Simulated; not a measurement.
# In4S4, PBE: a self-consistent calculation at fixed positions

Program: an electronic-structure code (development build), plane waves with its own PAW datasets. The cell matches entry 9008787 of the Crystallography Open Database, at 1.010 times its volume per atom. It carries a charge of -1 e.

## Input

Lengths are in Å, energies in eV and positions fractional. Keys for the starting density, mixing and convergence are left out.

```yaml
crystal:
  lattice:
    - [4.456268, 0.0, 0.0]
    - [0.0, 10.676182, 0.0]
    - [0.0, 0.0, 3.952655]
  atoms:
    - { symbol: In, position: [0.125, 0.121, 0.25] }
    - { symbol: In, position: [0.875, 0.879, 0.75] }
    - { symbol: In, position: [0.625, 0.379, 0.75] }
    - { symbol: In, position: [0.375, 0.621, 0.25] }
    - { symbol: S, position: [0.505, 0.855, 0.25] }
    - { symbol: S, position: [0.495, 0.145, 0.75] }
    - { symbol: S, position: [0.005, 0.645, 0.75] }
    - { symbol: S, position: [0.995, 0.355, 0.25] }
kpoints:
  mp_grid: { grid: [4, 2, 5], shift: [0.0, 0.5, 0.0] }
magnetization:
  spin_polarized: false
scf:
  occupations: { method: cold, width: 0.013 }
  lower_state_search: "off"
hamiltonian:
  pseudopotentials: { kind: paw }
  xc: pbe
total_charge: -1
basis:
  ecutwfc: 420
```

## Result

- Free energy: -25993.7885 eV per cell, -3249.2236 eV per atom (its zero depends on the PAW datasets)
- Energy extrapolated to zero smearing: -25993.7882 eV per cell
- Valence electrons: 77
- k-points at the start of the run: 9
- Spin: not polarised

Electrons near each atom are the smooth valence density's integral over a sphere (radii in Å: In 1.40, S 1.32). The spheres may overlap, only waves up to 11 Å⁻¹ are summed, and the values aren't ionic charges.

| Atom | Electrons |
|---|---|
| In 1 | 11.45 |
| In 2 | 11.45 |
| In 3 | 11.45 |
| In 4 | 11.45 |
| S 5 | 5.37 |
| S 6 | 5.37 |
| S 7 | 5.37 |
| S 8 | 5.37 |

Long-wave Fourier components of the smooth valence density, as the integral over the cell of the density times exp(-iG·r), in electrons:

| h k l | d, Å | Re | Im |
|---|---|---|---|
| 0 2 0 | 5.338 | -2.37 | 0.00 |
| 1 1 0 | 4.112 | 9.80 | 0.00 |
| 1 -1 0 | 4.112 | 9.80 | 0.00 |
| 1 2 0 | 3.421 | -23.9 | 0.00 |
| 1 -2 0 | 3.421 | 23.9 | 0.00 |
| 0 2 1 | 3.177 | -20.2 | 0.00 |
| 0 2 -1 | 3.177 | 20.2 | 0.00 |
| 1 0 1 | 2.957 | -20.6 | 0.00 |
| 1 0 -1 | 2.957 | 20.6 | 0.00 |
| 1 1 1 | 2.850 | -21.7 | 0.00 |
| 1 1 -1 | 2.850 | 21.7 | 0.00 |
| 1 -1 1 | 2.850 | 21.7 | 0.00 |
| 1 -1 -1 | 2.850 | -21.7 | 0.00 |
| 1 3 0 | 2.781 | -4.31 | 0.00 |

This state isn't known to be the ground state.
